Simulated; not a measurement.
# NbFeF6, a composed functional: a self-consistent calculation at fixed positions

Program: an electronic-structure code (development build), plane waves with its own PAW datasets. The cell is a known structure type with other elements put in, at an estimated volume. It was generated, and needn't be a real material.

## Input

Lengths are in Å, energies in eV and positions fractional. Keys for the starting density, mixing and convergence are left out.

```yaml
crystal:
  lattice:
    - [0.0, 5.51061547, 0.0]
    - [5.51061547, 0.0, 0.0]
    - [2.75530723, 2.75530723, -4.20393051]
  atoms:
    - { symbol: Nb, position: [0.0, 0.0, 0.0] }
    - { symbol: Fe, position: [0.5, 0.5, 0.0] }
    - { symbol: F, position: [0.244, 0.244, 0.0] }
    - { symbol: F, position: [0.244, 0.756, 0.0] }
    - { symbol: F, position: [0.756, 0.756, 0.0] }
    - { symbol: F, position: [0.756, 0.244, 0.0] }
    - { symbol: F, position: [0.216, 0.216, 0.568] }
    - { symbol: F, position: [0.784, 0.784, 0.432] }
kpoints:
  mp_grid: { grid: [4, 4, 4], shift: [0.0, 0.0, 0.0] }
magnetization:
  spin_polarized: false
scf:
  occupations: { method: fermi_dirac }
  lower_state_search: "off"
hamiltonian:
  pseudopotentials: { kind: paw }
  xc: { exchange: pbe, correlation: pbe }
basis:
  ecutwfc: 420
```

## Result

- Free energy: -13884.6695 eV per cell, -1735.5837 eV per atom (its zero depends on the PAW datasets)
- Energy extrapolated to zero smearing: -13884.5650 eV per cell
- Valence electrons: 71
- k-points at the start of the run: 13
- Spin: not polarised

Electrons near each atom are the smooth valence density's integral over a sphere (radii in Å: Nb 1.40, Fe 1.40, F 0.96). The spheres may overlap, only waves up to 11 Å⁻¹ are summed, and the values aren't ionic charges.

| Atom | Electrons |
|---|---|
| Nb 1 | 12.85 |
| Fe 2 | 15.59 |
| F 3 | 6.78 |
| F 4 | 6.78 |
| F 5 | 6.78 |
| F 6 | 6.78 |
| F 7 | 6.79 |
| F 8 | 6.79 |

Long-wave Fourier components of the smooth valence density, as its integral over the cell times exp(-iG·r), in electrons:

| h k l | d, Å | Re | Im |
|---|---|---|---|
| 0 1 0 | 4.609 | -0.66 | 0.00 |
| 0 1 1 | 4.609 | -0.66 | 0.00 |
| 1 0 0 | 4.609 | -0.66 | 0.00 |
| 1 0 1 | 4.609 | -0.66 | 0.00 |
| 0 0 1 | 4.204 | 35.3 | 0.00 |
| 1 -1 0 | 3.897 | 33.3 | 0.00 |
| 1 1 1 | 3.897 | 33.3 | 0.00 |
| 1 1 0 | 2.858 | 7.75 | 0.00 |
| 1 1 2 | 2.858 | 7.75 | 0.00 |
| 1 -1 1 | 2.858 | 7.75 | 0.00 |
| 1 -1 -1 | 2.858 | 7.75 | 0.00 |
| 0 2 1 | 2.755 | 6.61 | 0.00 |
| 2 0 1 | 2.755 | 6.61 | 0.00 |
| 0 1 2 | 2.498 | -9.93 | 0.00 |

This state isn't known to be the ground state.
